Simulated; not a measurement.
# Pt2Ba2, r2SCAN0: a self-consistent calculation at fixed positions

Program: an electronic-structure code (development build), plane waves with its own PAW datasets. The cell is strained, with displaced atoms. It was generated, and needn't be a real material.

## Input

Lengths are in Å, energies in eV and positions fractional. Keys for the starting density, mixing and convergence are left out.

```yaml
crystal:
  lattice:
    - [2.461006, 4.575609, -0.089849]
    - [-2.695078, 4.71075, 0.002306]
    - [-0.09877, -0.054171, 5.142215]
  atoms:
    - { symbol: Pt, position: [0.997024, 0.996877, 0.991034] }
    - { symbol: Pt, position: [0.004091, 0.002826, 0.490623] }
    - { symbol: Ba, position: [0.358417, 0.32282, 0.251814] }
    - { symbol: Ba, position: [0.668994, 0.652719, 0.739826] }
kpoints:
  mp_grid: { grid: [3, 3, 2], shift: [0, 0, 0] }
magnetization:
  spin_polarized: false
scf:
  occupations: { method: methfessel_paxton, width: 0.2489 }
hamiltonian:
  pseudopotentials: { kind: paw }
  xc: r2scan0
basis:
  ecutwfc: 500
```

## Result

The hybrid ran on the mesh above. Its free energy and density were then corrected to a 4×4×4 mesh, by adding the change that an r2SCAN run showed between the two meshes.

- Free energy: -36999.3370 eV per cell, -9249.8342 eV per atom (its zero depends on the PAW datasets)
- Valence electrons: 56
- k-points at the start of the run: 10
- Spin: not polarised

Electrons near each atom are the smooth valence density's integral over a sphere (radii in Å: Pt 1.40, Ba 1.40). The spheres may overlap, only waves up to 11 Å⁻¹ are summed, and the values aren't ionic charges.

| Atom | Electrons |
|---|---|
| Pt 1 | 17.11 |
| Pt 2 | 17.14 |
| Ba 3 | 7.38 |
| Ba 4 | 7.37 |

Long-wave Fourier components of the smooth valence density, as the integral over the cell of the density times exp(-iG·r), in electrons:

| h k l | d, Å | Re | Im |
|---|---|---|---|
| 0 0 1 | 5.139 | -0.49 | -0.05 |
| 1 1 0 | 4.638 | 24.1 | -0.02 |
| 0 1 0 | 4.604 | 23.1 | -0.45 |
| 1 0 0 | 4.405 | 22.2 | 0.46 |
| 1 1 -1 | 3.480 | -7.62 | 1.32 |
| 0 1 1 | 3.469 | -7.24 | -0.30 |
| 1 0 -1 | 3.417 | 7.19 | -0.22 |
| 1 1 1 | 3.407 | 7.66 | 1.10 |
| 0 1 -1 | 3.390 | 7.36 | 0.85 |
| 1 0 1 | 3.276 | -6.45 | 0.87 |
| 1 2 0 | 2.713 | 25.0 | 0.33 |
| 2 1 0 | 2.592 | 23.3 | -0.56 |
| 1 -1 0 | 2.574 | 23.1 | -0.85 |
| 0 0 2 | 2.569 | 13.4 | 1.87 |

This state isn't known to be the ground state.
